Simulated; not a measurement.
# Sr4Zn2N4, r2SCAN: a self-consistent calculation at fixed positions

Program: an electronic-structure code (development build), plane waves with its own PAW datasets. The cell is a slab in vacuum. It was generated, and needn't be a real material.

## Input

Lengths are in Å, energies in eV and positions fractional. Keys for the starting density, mixing and convergence are left out.

```yaml
crystal:
  lattice:
    - [5.141284, 0.0, 0.0]
    - [2.123396, 6.608607, 0.0]
    - [0.0, 0.0, 16.796322]
  atoms:
    - { symbol: Sr, position: [0.597047, 0.339802, 0.079592] }
    - { symbol: Sr, position: [0.105902, 0.333606, 0.240448] }
    - { symbol: Sr, position: [0.914262, 0.690025, 0.085403] }
    - { symbol: Sr, position: [0.428439, 0.70959, 0.242998] }
    - { symbol: Zn, position: [0.251107, 0.012262, 0.078628] }
    - { symbol: Zn, position: [0.749942, 0.025137, 0.24575] }
    - { symbol: "N", position: [0.40462, 0.721027, 0.085322] }
    - { symbol: "N", position: [0.901377, 0.744787, 0.24693] }
    - { symbol: "N", position: [0.092956, 0.299232, 0.076617] }
    - { symbol: "N", position: [0.608128, 0.317628, 0.242184] }
kpoints:
  mp_grid: { grid: [4, 3, 1], shift: [0.0, 0.0, 0.0] }
magnetization:
  spin_polarized: false
scf:
  occupations: { method: fermi_dirac, width: 0.0126 }
  lower_state_search: "off"
hamiltonian:
  pseudopotentials: { kind: paw }
  xc: r2scan
basis:
  ecutwfc: 500
```

## Result

- Free energy: -22415.1186 eV per cell, -2241.5119 eV per atom (its zero depends on the PAW datasets)
- Energy extrapolated to zero smearing: -22415.1186 eV per cell
- Valence electrons: 84
- k-points at the start of the run: 7
- Spin: not polarised

Electrons near each atom are the smooth valence density's integral over a sphere (radii in Å: Sr 1.40, Zn 1.40, N 1.02). The spheres may overlap, only waves up to 11 Å⁻¹ are summed, and the values aren't ionic charges.

| Atom | Electrons |
|---|---|
| Sr 1 | 8.12 |
| Sr 2 | 8.08 |
| Sr 3 | 8.10 |
| Sr 4 | 8.12 |
| Zn 5 | 11.65 |
| Zn 6 | 11.75 |
| N 7 | 4.74 |
| N 8 | 4.75 |
| N 9 | 4.73 |
| N 10 | 4.72 |

Long-wave Fourier components of the smooth valence density, as its integral over the cell times exp(-iG·r), in electrons:

| h k l | d, Å | Re | Im |
|---|---|---|---|
| 0 0 1 | 16.796 | 37.6 | -61.2 |
| 0 0 2 | 8.398 | -18.3 | -36.2 |
| 0 1 0 | 6.609 | 3.56 | -0.43 |
| 0 1 1 | 6.150 | 1.04 | -3.44 |
| 0 1 -1 | 6.150 | 0.96 | 2.39 |
| 0 0 3 | 5.599 | -2.73 | -0.20 |
| 0 1 2 | 5.193 | -1.59 | -1.28 |
| 0 1 -2 | 5.193 | -1.63 | 0.32 |
| 1 0 0 | 4.895 | -0.43 | 0.69 |
| 1 0 1 | 4.699 | 5.16 | -6.57 |
| 1 0 -1 | 4.699 | -4.90 | -7.65 |
| 1 1 0 | 4.677 | 0.72 | -1.44 |
| 1 1 1 | 4.505 | 3.46 | -9.40 |
| 1 1 -1 | 4.505 | -4.04 | -7.59 |

This state isn't known to be the ground state.
